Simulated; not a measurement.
# Ge2Pr2S2, r2SCAN: a self-consistent calculation at fixed positions

Program: an electronic-structure code (development build), plane waves with its own PAW datasets. The cell is a known structure type with other elements put in, at an estimated volume. It was generated, and needn't be a real material.

## Input

Lengths are in Å, energies in eV and positions fractional. Keys for the starting density, mixing and convergence are left out.

```yaml
crystal:
  lattice:
    - [3.879378, 0.0, 0.0]
    - [0.0, 3.879378, 0.0]
    - [0.0, 0.0, 8.532482]
  atoms:
    - { symbol: Ge, position: [0.0, 0.0, 0.0] }
    - { symbol: Ge, position: [0.5, 0.5, 0.0] }
    - { symbol: Pr, position: [0.0, 0.5, 0.275] }
    - { symbol: Pr, position: [0.5, 0.0, 0.725] }
    - { symbol: S, position: [0.0, 0.5, 0.617] }
    - { symbol: S, position: [0.5, 0.0, 0.383] }
kpoints:
  mp_grid: { grid: [5, 5, 2], shift: [0.5, 0.5, 0.0] }
magnetization:
  spin_polarized: false
scf:
  occupations: { method: fermi_dirac }
  lower_state_search: standard
hamiltonian:
  pseudopotentials: { kind: paw }
  xc: r2scan
basis:
  ecutwfc: 500
```

## Result

- Free energy: -24321.1026 eV per cell, -4053.5171 eV per atom (its zero depends on the PAW datasets)
- Energy extrapolated to zero smearing: -24320.8299 eV per cell
- Valence electrons: 66
- k-points at the start of the run: 12
- Spin: not polarised

Electrons near each atom are the smooth valence density's integral over a sphere (radii in Å: Ge 1.40, Pr 1.40, S 1.32). The spheres may overlap, only waves up to 11 Å⁻¹ are summed, and the values aren't ionic charges.

| Atom | Electrons |
|---|---|
| Ge 1 | 13.00 |
| Ge 2 | 13.00 |
| Pr 3 | 10.41 |
| Pr 4 | 10.41 |
| S 5 | 5.40 |
| S 6 | 5.40 |

Long-wave Fourier components of the smooth valence density, as its integral over the cell times exp(-iG·r), in electrons:

| h k l | d, Å | Re | Im |
|---|---|---|---|
| 0 0 1 | 8.533 | 14.8 | 0.00 |
| 0 0 2 | 4.266 | 8.01 | 0.00 |
| 0 1 1 | 3.531 | 0.00 | 8.89 |
| 0 1 -1 | 3.531 | 0.00 | -8.89 |
| 1 0 1 | 3.531 | 0.00 | -8.89 |
| 1 0 -1 | 3.531 | 0.00 | 8.89 |
| 0 1 2 | 2.870 | 0.00 | 1.77 |
| 0 1 -2 | 2.870 | 0.00 | -1.77 |
| 1 0 2 | 2.870 | 0.00 | -1.77 |
| 1 0 -2 | 2.870 | 0.00 | 1.77 |
| 0 0 3 | 2.844 | 25.9 | 0.00 |
| 1 1 0 | 2.743 | 4.28 | 0.00 |
| 1 -1 0 | 2.743 | 4.28 | 0.00 |
| 1 1 1 | 2.611 | 22.2 | 0.00 |

This state isn't known to be the ground state.
